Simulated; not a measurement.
# Al8Ge8Lu4, PBE: a self-consistent calculation at fixed positions

Program: an electronic-structure code (development build), plane waves with its own PAW datasets. The cell is a crystal's, with a point defect. It was generated, and needn't be a real material.

## Input

Lengths are in Å, energies in eV and positions fractional. Keys for the starting density, mixing and convergence are left out.

```yaml
crystal:
  lattice:
    - [4.21358, 0.037336, -6.493082]
    - [-4.329513, 7.006872, -0.113576]
    - [4.344329, -0.095716, 6.575306]
  atoms:
    - { symbol: Al, position: [0.330564, 0.335367, 0.958686] }
    - { symbol: Al, position: [0.333672, 0.784591, 0.944349] }
    - { symbol: Al, position: [0.78856, 0.305518, 0.485703] }
    - { symbol: Al, position: [0.856036, 0.859058, 0.492601] }
    - { symbol: Al, position: [0.184707, 0.172929, 0.575565] }
    - { symbol: Ge, position: [0.212907, 0.680865, 0.533207] }
    - { symbol: Al, position: [0.639018, 0.166902, 0.032901] }
    - { symbol: Al, position: [0.715866, 0.704762, 0.045666] }
    - { symbol: Lu, position: [0.001478, 0.001055, 0.031849] }
    - { symbol: Lu, position: [0.029474, 0.535103, 0.030354] }
    - { symbol: Lu, position: [0.503345, 0.015704, 0.571334] }
    - { symbol: Lu, position: [0.539374, 0.488004, 0.538139] }
    - { symbol: Ge, position: [0.079852, 0.331865, 0.376362] }
    - { symbol: Ge, position: [0.038809, 0.837931, 0.269291] }
    - { symbol: Ge, position: [0.51583, 0.344398, 0.745839] }
    - { symbol: Ge, position: [0.504053, 0.839642, 0.790027] }
    - { symbol: Ge, position: [0.460259, 0.162425, 0.230969] }
    - { symbol: Ge, position: [0.495809, 0.676192, 0.232174] }
    - { symbol: Ge, position: [0.002649, 0.169782, 0.757311] }
    - { symbol: Al, position: [0.907885, 0.622161, 0.658051] }
kpoints:
  mp_grid: { grid: [3, 3, 3], shift: [0.5, 0.0, 0.5] }
magnetization:
  spin_polarized: false
scf:
  occupations: { method: fermi_dirac }
  lower_state_search: "off"
hamiltonian:
  pseudopotentials: { kind: paw }
  xc: pbe
basis:
  ecutwfc: 420
```

## Result

- Free energy: -97583.2245 eV per cell, -4879.1612 eV per atom (its zero depends on the PAW datasets)
- Energy extrapolated to zero smearing: -97583.1162 eV per cell
- Valence electrons: 236
- k-points at the start of the run: 14
- Spin: not polarised

Electrons near each atom are the smooth valence density's integral over a sphere (radii in Å: Al 1.40, Ge 1.40, Lu 1.40). The spheres may overlap, only waves up to 11 Å⁻¹ are summed, and the values aren't ionic charges.

| Atom | Electrons |
|---|---|
| Al 1 | 2.50 |
| Al 2 | 2.26 |
| Al 3 | 2.50 |
| Al 4 | 2.27 |
| Al 5 | 2.75 |
| Ge 6 | 13.47 |
| Al 7 | 2.09 |
| Al 8 | 2.48 |
| Lu 9 | 22.92 |
| Lu 10 | 22.88 |
| Lu 11 | 23.07 |
| Lu 12 | 23.28 |
| Ge 13 | 13.12 |
| Ge 14 | 13.55 |
| Ge 15 | 13.61 |
| Ge 16 | 13.94 |
| Ge 17 | 13.30 |
| Ge 18 | 13.18 |
| Ge 19 | 13.51 |
| Al 20 | 2.50 |

Long-wave Fourier components of the smooth valence density, as its integral over the cell times exp(-iG·r), in electrons:

| h k l | d, Å | Re | Im |
|---|---|---|---|
| 0 1 0 | 6.976 | 2.24 | 1.50 |
| 1 0 -1 | 6.532 | 70.8 | 32.8 |
| 0 1 -1 | 6.474 | -1.54 | 3.41 |
| 0 0 1 | 6.355 | -13.9 | 2.66 |
| 1 -1 0 | 6.325 | -0.51 | 1.10 |
| 1 0 0 | 6.323 | -10.4 | -19.0 |
| 1 1 -1 | 4.817 | -17.1 | -0.70 |
| 1 -1 -1 | 4.721 | 18.6 | 8.26 |
| 1 -1 1 | 4.278 | -2.22 | -3.85 |
| 0 2 -1 | 3.951 | 19.0 | -18.4 |
| 1 -2 0 | 3.890 | 9.38 | 16.4 |
| 1 1 0 | 3.889 | 10.4 | 3.13 |
| 0 1 1 | 3.870 | 23.8 | 10.3 |
| 1 1 -2 | 3.791 | -12.1 | 21.1 |

This state isn't known to be the ground state.
